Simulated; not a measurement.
# GdOs2Si2, r2SCAN: a self-consistent calculation at fixed positions

Program: an electronic-structure code (development build), plane waves with its own PAW datasets. The cell is a known structure type with other elements put in, at an estimated volume. It was generated, and needn't be a real material.

## Input

Lengths are in Å, energies in eV and positions fractional. Keys for the starting density, mixing and convergence are left out.

```yaml
crystal:
  lattice:
    - [0.0, 4.243971, 0.0]
    - [4.243971, 0.0, 0.0]
    - [2.121986, 2.121986, -4.958381]
  atoms:
    - { symbol: Gd, position: [0.0, 0.0, 0.0] }
    - { symbol: Os, position: [0.75, 0.25, 0.5] }
    - { symbol: Os, position: [0.25, 0.75, 0.5] }
    - { symbol: Si, position: [0.375, 0.375, 0.25] }
    - { symbol: Si, position: [0.625, 0.625, 0.75] }
kpoints:
  mp_grid: { grid: [5, 5, 4], shift: [0.0, 0.0, 0.0] }
magnetization:
  spin_polarized: false
scf:
  occupations: { method: fermi_dirac }
  lower_state_search: standard
hamiltonian:
  pseudopotentials: { kind: paw }
  xc: r2scan
basis:
  ecutwfc: 500
```

## Result

- Free energy: -33415.1102 eV per cell, -6683.0220 eV per atom (its zero depends on the PAW datasets)
- Energy extrapolated to zero smearing: -33415.0081 eV per cell
- Valence electrons: 58
- k-points at the start of the run: 33
- Spin: not polarised

Electrons near each atom are the smooth valence density's integral over a sphere (radii in Å: Gd 1.40, Os 1.40, Si 1.40). The spheres may overlap, only waves up to 11 Å⁻¹ are summed, and the values aren't ionic charges.

| Atom | Electrons |
|---|---|
| Gd 1 | 15.79 |
| Os 2 | 14.98 |
| Os 3 | 14.98 |
| Si 4 | 3.88 |
| Si 5 | 3.88 |

Long-wave Fourier components of the smooth valence density, as its integral over the cell times exp(-iG·r), in electrons:

| h k l | d, Å | Re | Im |
|---|---|---|---|
| 0 0 1 | 4.958 | -11.6 | 0.00 |
| 0 1 0 | 3.902 | 10.0 | 0.00 |
| 0 1 1 | 3.902 | 10.0 | 0.00 |
| 1 0 0 | 3.902 | 10.0 | 0.00 |
| 1 0 1 | 3.902 | 10.0 | 0.00 |
| 1 1 1 | 3.001 | -5.56 | 0.00 |
| 1 -1 0 | 3.001 | -5.56 | 0.00 |
| 0 1 2 | 2.608 | 10.2 | 0.00 |
| 0 1 -1 | 2.608 | 10.2 | 0.00 |
| 1 0 2 | 2.608 | 10.2 | 0.00 |
| 1 0 -1 | 2.608 | 10.2 | 0.00 |
| 1 1 2 | 2.567 | 24.2 | 0.00 |
| 1 -1 1 | 2.567 | 24.2 | 0.00 |
| 1 -1 -1 | 2.567 | 24.2 | 0.00 |

This state isn't known to be the ground state.
